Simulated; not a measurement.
# ZnIn2Te4, r2SCAN: a self-consistent calculation at fixed positions

Program: an electronic-structure code (development build), plane waves with its own PAW datasets. The cell is a known structure type with other elements put in, at an estimated volume. It was generated, and needn't be a real material.

## Input

Lengths are in Å, energies in eV and positions fractional. Keys for the starting density, mixing and convergence are left out.

```yaml
crystal:
  lattice:
    - [0.0, 6.155674, 0.0]
    - [6.155674, 0.0, 0.0]
    - [3.077837, 3.077837, -6.15121]
  atoms:
    - { symbol: Zn, position: [0.0, 0.0, 0.0] }
    - { symbol: In, position: [0.5, 0.5, 0.0] }
    - { symbol: In, position: [0.75, 0.25, 0.5] }
    - { symbol: Te, position: [0.37, 0.39, 0.74] }
    - { symbol: Te, position: [0.61, 0.11, 0.26] }
    - { symbol: Te, position: [0.89, 0.87, 0.74] }
    - { symbol: Te, position: [0.13, 0.63, 0.26] }
kpoints:
  mp_grid: { grid: [3, 3, 3], shift: [0.0, 0.0, 0.0] }
magnetization:
  spin_polarized: false
scf:
  occupations: { method: fermi_dirac, width: 0.1234 }
  lower_state_search: "off"
hamiltonian:
  pseudopotentials: { kind: paw }
  xc: r2scan
basis:
  ecutwfc: 500
```

## Result

- Free energy: -42531.7188 eV per cell, -6075.9598 eV per atom (its zero depends on the PAW datasets)
- Energy extrapolated to zero smearing: -42531.7186 eV per cell
- Valence electrons: 102
- k-points at the start of the run: 6
- Spin: not polarised

Electrons near each atom are the smooth valence density's integral over a sphere (radii in Å: Zn 1.40, In 1.40, Te 1.40). The spheres may overlap, only waves up to 11 Å⁻¹ are summed, and the values aren't ionic charges.

| Atom | Electrons |
|---|---|
| Zn 1 | 11.14 |
| In 2 | 11.57 |
| In 3 | 11.59 |
| Te 4 | 14.20 |
| Te 5 | 14.20 |
| Te 6 | 14.20 |
| Te 7 | 14.20 |

Long-wave Fourier components of the smooth valence density, as its integral over the cell times exp(-iG·r), in electrons:

| h k l | d, Å | Re | Im |
|---|---|---|---|
| 0 0 1 | 6.151 | 7.29 | 0.00 |
| 0 1 0 | 5.505 | -0.13 | -8.16 |
| 0 1 1 | 5.505 | -0.13 | 8.16 |
| 1 0 0 | 5.505 | -0.13 | 8.16 |
| 1 0 1 | 5.505 | -0.13 | -8.16 |
| 1 1 1 | 4.353 | 9.53 | 0.00 |
| 1 -1 0 | 4.353 | 9.53 | 0.00 |
| 1 1 0 | 3.553 | 26.3 | 42.8 |
| 1 -1 1 | 3.553 | 26.3 | 42.8 |
| 1 -1 -1 | 3.553 | 26.3 | -42.8 |
| 1 1 2 | 3.553 | 26.3 | -42.8 |
| 0 1 -1 | 3.413 | 0.67 | 9.86 |
| 1 0 -1 | 3.413 | 0.67 | -9.86 |
| 0 1 2 | 3.413 | 0.67 | -9.86 |

This state isn't known to be the ground state.
